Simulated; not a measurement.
# CuC2N2S2, r2SCAN: a self-consistent calculation at fixed positions

Program: an electronic-structure code (development build), plane waves with its own PAW datasets. The cell is a known structure type with other elements put in, at an estimated volume. It was generated, and needn't be a real material.

## Input

Lengths are in Å, energies in eV and positions fractional. Keys for the starting density, mixing and convergence are left out.

```yaml
crystal:
  lattice:
    - [0.0, 3.72185116, 0.0]
    - [5.28638183, -1.86092608, 0.0]
    - [1.59173309, 0.0, -5.92469625]
  atoms:
    - { symbol: Cu, position: [0.0, 0.0, 0.0] }
    - { symbol: C, position: [0.75861, 0.51722, 0.778] }
    - { symbol: C, position: [0.24139, 0.48278, 0.222] }
    - { symbol: "N", position: [0.85963, 0.71926, 0.82342] }
    - { symbol: "N", position: [0.14037, 0.28074, 0.17658] }
    - { symbol: S, position: [0.6103, 0.2206, 0.7332] }
    - { symbol: S, position: [0.3897, 0.7794, 0.2668] }
kpoints:
  mp_grid: { grid: [5, 4, 3], shift: [0.5, 0.0, 0.5] }
magnetization:
  spin_polarized: false
scf:
  occupations: { method: fermi_dirac }
  lower_state_search: "off"
hamiltonian:
  pseudopotentials: { kind: paw }
  xc: r2scan
basis:
  ecutwfc: 500
```

## Result

- Free energy: -9713.7025 eV per cell, -1387.6718 eV per atom (its zero depends on the PAW datasets)
- Energy extrapolated to zero smearing: -9713.6126 eV per cell
- Valence electrons: 49
- k-points at the start of the run: 31
- Spin: not polarised

Electrons near each atom are the smooth valence density's integral over a sphere (radii in Å: Cu 1.40, C 1.06, N 1.02, S 1.32). The spheres may overlap, only waves up to 11 Å⁻¹ are summed, and the values aren't ionic charges.

| Atom | Electrons |
|---|---|
| Cu 1 | 18.50 |
| C 2 | 4.80 |
| C 3 | 4.80 |
| N 4 | 5.33 |
| N 5 | 5.33 |
| S 6 | 5.61 |
| S 7 | 5.61 |

Long-wave Fourier components of the smooth valence density, as the integral over the cell of the density times exp(-iG·r), in electrons:

| h k l | d, Å | Re | Im |
|---|---|---|---|
| 0 0 1 | 5.925 | 21.7 | 0.00 |
| 0 1 0 | 5.105 | 10.7 | 0.00 |
| 0 1 1 | 4.486 | 14.6 | 0.00 |
| 1 0 0 | 3.497 | 15.6 | 0.00 |
| 1 -1 0 | 3.497 | 15.6 | 0.00 |
| 0 1 -1 | 3.450 | 14.6 | 0.00 |
| 1 0 1 | 3.136 | 4.36 | 0.00 |
| 1 -1 -1 | 3.136 | 4.36 | 0.00 |
| 0 0 2 | 2.962 | 1.55 | 0.00 |
| 0 1 2 | 2.911 | 11.9 | 0.00 |
| 1 0 -1 | 2.901 | 28.2 | 0.00 |
| 1 -1 1 | 2.901 | 28.2 | 0.00 |
| 0 2 1 | 2.603 | 16.5 | 0.00 |
| 0 2 0 | 2.553 | 7.84 | 0.00 |

This state isn't known to be the ground state.
